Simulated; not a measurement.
# Li2Eu2F2Se8, r2SCAN: a self-consistent calculation at fixed positions

Program: an electronic-structure code (development build), plane waves with its own PAW datasets. The cell is a known structure type with other elements put in, then strained and with its atoms displaced. It was generated, and needn't be a real material.

## Input

Lengths are in Å, energies in eV and positions fractional. Keys for the starting density, mixing and convergence are left out.

```yaml
crystal:
  lattice:
    - [-9.881673, 0.058366, 0.162399]
    - [-0.021142, -5.179835, 3.105458]
    - [-0.078711, 5.13122, 3.027471]
  atoms:
    - { symbol: Li, position: [0.489621, 0.569065, 0.582223] }
    - { symbol: Li, position: [0.030732, 0.598451, 0.535722] }
    - { symbol: Eu, position: [0.504389, 0.055803, 0.101058] }
    - { symbol: Eu, position: [0.998956, 0.126273, 0.077077] }
    - { symbol: F, position: [0.241632, 0.416234, 0.82051] }
    - { symbol: F, position: [0.753631, 0.810483, 0.414766] }
    - { symbol: Se, position: [0.731783, 0.914628, 0.776751] }
    - { symbol: Se, position: [0.255375, 0.756028, 0.926869] }
    - { symbol: Se, position: [0.255636, 0.443233, 0.210424] }
    - { symbol: Se, position: [0.789174, 0.243546, 0.35951] }
    - { symbol: Se, position: [0.571794, 0.65725, 0.235883] }
    - { symbol: Se, position: [0.393621, 0.227961, 0.627489] }
    - { symbol: Se, position: [0.936744, 0.650059, 0.169556] }
    - { symbol: Se, position: [0.079472, 0.214202, 0.62821] }
kpoints:
  mp_grid: { grid: [2, 4, 4], shift: [0.5, 0.0, 0.5] }
magnetization:
  spin_polarized: false
scf:
  occupations: { method: gaussian, width: 0.1983 }
  lower_state_search: standard
hamiltonian:
  pseudopotentials: { kind: paw }
  xc: r2scan
basis:
  ecutwfc: 500
```

## Result

- Free energy: -63400.3875 eV per cell, -4528.5991 eV per atom (its zero depends on the PAW datasets)
- Energy extrapolated to zero smearing: -63400.2939 eV per cell
- Valence electrons: 182
- k-points at the start of the run: 16
- Spin: not polarised

Electrons near each atom are the smooth valence density's integral over a sphere (radii in Å: Li 1.40, Eu 1.40, F 0.96, Se 1.40). The spheres may overlap, only waves up to 11 Å⁻¹ are summed, and the values aren't ionic charges.

| Atom | Electrons |
|---|---|
| Li 1 | 2.79 |
| Li 2 | 2.63 |
| Eu 3 | 14.68 |
| Eu 4 | 14.79 |
| F 5 | 6.85 |
| F 6 | 6.70 |
| Se 7 | 15.06 |
| Se 8 | 15.23 |
| Se 9 | 14.90 |
| Se 10 | 15.03 |
| Se 11 | 14.89 |
| Se 12 | 15.16 |
| Se 13 | 14.84 |
| Se 14 | 14.92 |

Long-wave Fourier components of the smooth valence density, as its integral over the cell times exp(-iG·r), in electrons:

| h k l | d, Å | Re | Im |
|---|---|---|---|
| 1 0 0 | 9.877 | 3.18 | -4.84 |
| 0 1 0 | 5.306 | 4.23 | -11.5 |
| 0 0 1 | 5.233 | 13.6 | -20.7 |
| 0 1 -1 | 5.155 | -1.65 | 2.74 |
| 2 0 0 | 4.939 | -5.87 | 4.71 |
| 1 1 0 | 4.718 | -20.1 | 13.5 |
| 1 0 1 | 4.691 | 21.9 | -15.5 |
| 1 -1 0 | 4.631 | 13.5 | 33.4 |
| 1 -1 1 | 4.592 | -21.0 | 13.2 |
| 1 0 -1 | 4.560 | -17.5 | -14.3 |
| 1 1 -1 | 4.548 | 15.5 | 11.4 |
| 2 1 0 | 3.656 | 19.6 | -14.5 |
| 2 0 1 | 3.654 | 12.2 | -19.1 |
| 2 -1 1 | 3.587 | -1.08 | -1.75 |

This state isn't known to be the ground state.
